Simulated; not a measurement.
# Si16Gd16Co8, PBE: a self-consistent calculation at fixed positions

Program: an electronic-structure code (development build), plane waves with its own PAW datasets. The cell is a slab in vacuum. It was generated, and needn't be a real material.

## Input

Lengths are in Å, energies in eV and positions fractional. Keys for the starting density, mixing and convergence are left out.

```yaml
crystal:
  lattice:
    - [5.745619, 0.0, 0.0]
    - [-1.555018, -3.892834, 0.0]
    - [0.0, 0.0, 47.754092]
  atoms:
    - { symbol: Si, position: [0.227236, 0.607931, 0.103234] }
    - { symbol: Si, position: [0.129618, 0.099653, 0.29185] }
    - { symbol: Si, position: [0.044148, 0.592374, 0.475261] }
    - { symbol: Si, position: [0.000272, 0.088273, 0.664391] }
    - { symbol: Si, position: [0.692861, 0.882372, 0.0803] }
    - { symbol: Si, position: [0.637196, 0.365714, 0.26917] }
    - { symbol: Si, position: [0.550833, 0.812413, 0.453817] }
    - { symbol: Si, position: [0.494636, 0.304229, 0.640066] }
    - { symbol: Gd, position: [0.202248, 0.611658, 0.167054] }
    - { symbol: Gd, position: [0.113838, 0.113511, 0.352837] }
    - { symbol: Gd, position: [0.071586, 0.610215, 0.541258] }
    - { symbol: Gd, position: [0.97131, 0.099721, 0.725656] }
    - { symbol: Gd, position: [0.705674, 0.814658, 0.019934] }
    - { symbol: Gd, position: [0.671358, 0.360522, 0.206984] }
    - { symbol: Gd, position: [0.573519, 0.831994, 0.392232] }
    - { symbol: Gd, position: [0.501307, 0.339296, 0.577414] }
    - { symbol: Gd, position: [0.639171, 0.305211, 0.123094] }
    - { symbol: Gd, position: [0.54243, 0.806041, 0.310385] }
    - { symbol: Gd, position: [0.463309, 0.28009, 0.498469] }
    - { symbol: Gd, position: [0.374091, 0.748734, 0.683984] }
    - { symbol: Gd, position: [0.303239, 0.177618, 0.063147] }
    - { symbol: Gd, position: [0.230359, 0.646637, 0.248056] }
    - { symbol: Gd, position: [0.143378, 0.118366, 0.435022] }
    - { symbol: Gd, position: [0.090754, 0.634374, 0.618312] }
    - { symbol: Co, position: [0.892938, 0.468289, 0.069286] }
    - { symbol: Co, position: [0.829806, 0.927166, 0.254815] }
    - { symbol: Co, position: [0.719115, 0.42064, 0.444665] }
    - { symbol: Co, position: [0.666011, 0.901035, 0.630312] }
    - { symbol: Co, position: [0.04659, 0.037789, 0.117719] }
    - { symbol: Co, position: [0.95914, 0.518476, 0.304769] }
    - { symbol: Co, position: [0.870811, 0.976689, 0.487427] }
    - { symbol: Co, position: [0.797086, 0.444046, 0.673598] }
    - { symbol: Si, position: [0.801713, 0.945591, 0.163813] }
    - { symbol: Si, position: [0.712604, 0.402139, 0.349789] }
    - { symbol: Si, position: [0.647551, 0.881742, 0.536871] }
    - { symbol: Si, position: [0.564133, 0.352824, 0.72109] }
    - { symbol: Si, position: [0.118977, 0.538723, 0.023753] }
    - { symbol: Si, position: [0.044, 0.057451, 0.210885] }
    - { symbol: Si, position: [0.974319, 0.52675, 0.396759] }
    - { symbol: Si, position: [0.889593, 0.016433, 0.578758] }
kpoints:
  mp_grid: { grid: [4, 5, 1], shift: [0.5, 0.5, 0.0] }
magnetization:
  spin_polarized: false
scf:
  occupations: { method: fermi_dirac }
  lower_state_search: "off"
hamiltonian:
  pseudopotentials: { kind: paw }
  xc: pbe
basis:
  ecutwfc: 420
```

## Result

- Free energy: -200408.9568 eV per cell, -5010.2239 eV per atom (its zero depends on the PAW datasets)
- Energy extrapolated to zero smearing: -200402.3379 eV per cell
- Valence electrons: 488
- k-points at the start of the run: 10
- Spin: not polarised

Electrons near each atom are the smooth valence density's integral over a sphere (radii in Å: Si 1.40, Gd 1.40, Co 1.39). The spheres may overlap, only waves up to 11 Å⁻¹ are summed, and the values aren't ionic charges.

| Atom | Electrons |
|---|---|
| Si 1 | 3.51 |
| Si 2 | 3.47 |
| Si 3 | 3.56 |
| Si 4 | 3.50 |
| Si 5 | 3.49 |
| Si 6 | 3.46 |
| Si 7 | 3.56 |
| Si 8 | 3.55 |
| Gd 9 | 15.86 |
| Gd 10 | 15.88 |
| Gd 11 | 15.89 |
| Gd 12 | 15.83 |
| Gd 13 | 15.83 |
| Gd 14 | 15.91 |
| Gd 15 | 15.86 |
| Gd 16 | 15.91 |
| Gd 17 | 15.94 |
| Gd 18 | 15.93 |
| Gd 19 | 15.90 |
| Gd 20 | 15.92 |
| Gd 21 | 15.96 |
| Gd 22 | 15.92 |
| Gd 23 | 15.95 |
| Gd 24 | 15.89 |
| Co 25 | 16.78 |
| Co 26 | 16.83 |
| Co 27 | 16.90 |
| Co 28 | 16.75 |
| Co 29 | 16.69 |
| Co 30 | 16.79 |
| Co 31 | 16.80 |
| Co 32 | 16.81 |
| Si 33 | 3.38 |
| Si 34 | 3.38 |
| Si 35 | 3.46 |
| Si 36 | 3.19 |
| Si 37 | 3.17 |
| Si 38 | 3.45 |
| Si 39 | 3.35 |
| Si 40 | 3.46 |

Long-wave Fourier components of the smooth valence density, as its integral over the cell times exp(-iG·r), in electrons:

| h k l | d, Å | Re | Im |
|---|---|---|---|
| 0 0 1 | 47.754 | -106 | -108 |
| 0 0 2 | 23.877 | 4.11 | -108 |
| 0 0 3 | 15.918 | 37.4 | -34.1 |
| 0 0 4 | 11.938 | -3.79 | -1.85 |
| 0 0 5 | 9.551 | -53.0 | -61.5 |
| 0 0 6 | 7.959 | -2.26 | 6.38 |
| 0 0 7 | 6.822 | 4.83 | -5.70 |
| 0 0 8 | 5.969 | -5.89 | 5.25 |
| 1 0 0 | 5.336 | 32.9 | 44.4 |
| 0 0 9 | 5.306 | 0.53 | -12.7 |
| 1 0 1 | 5.303 | 7.96 | -24.4 |
| 1 0 -1 | 5.303 | 3.97 | 5.74 |
| 1 0 2 | 5.207 | -9.21 | -0.91 |
| 1 0 -2 | 5.207 | -17.9 | 10.3 |

This state isn't known to be the ground state.
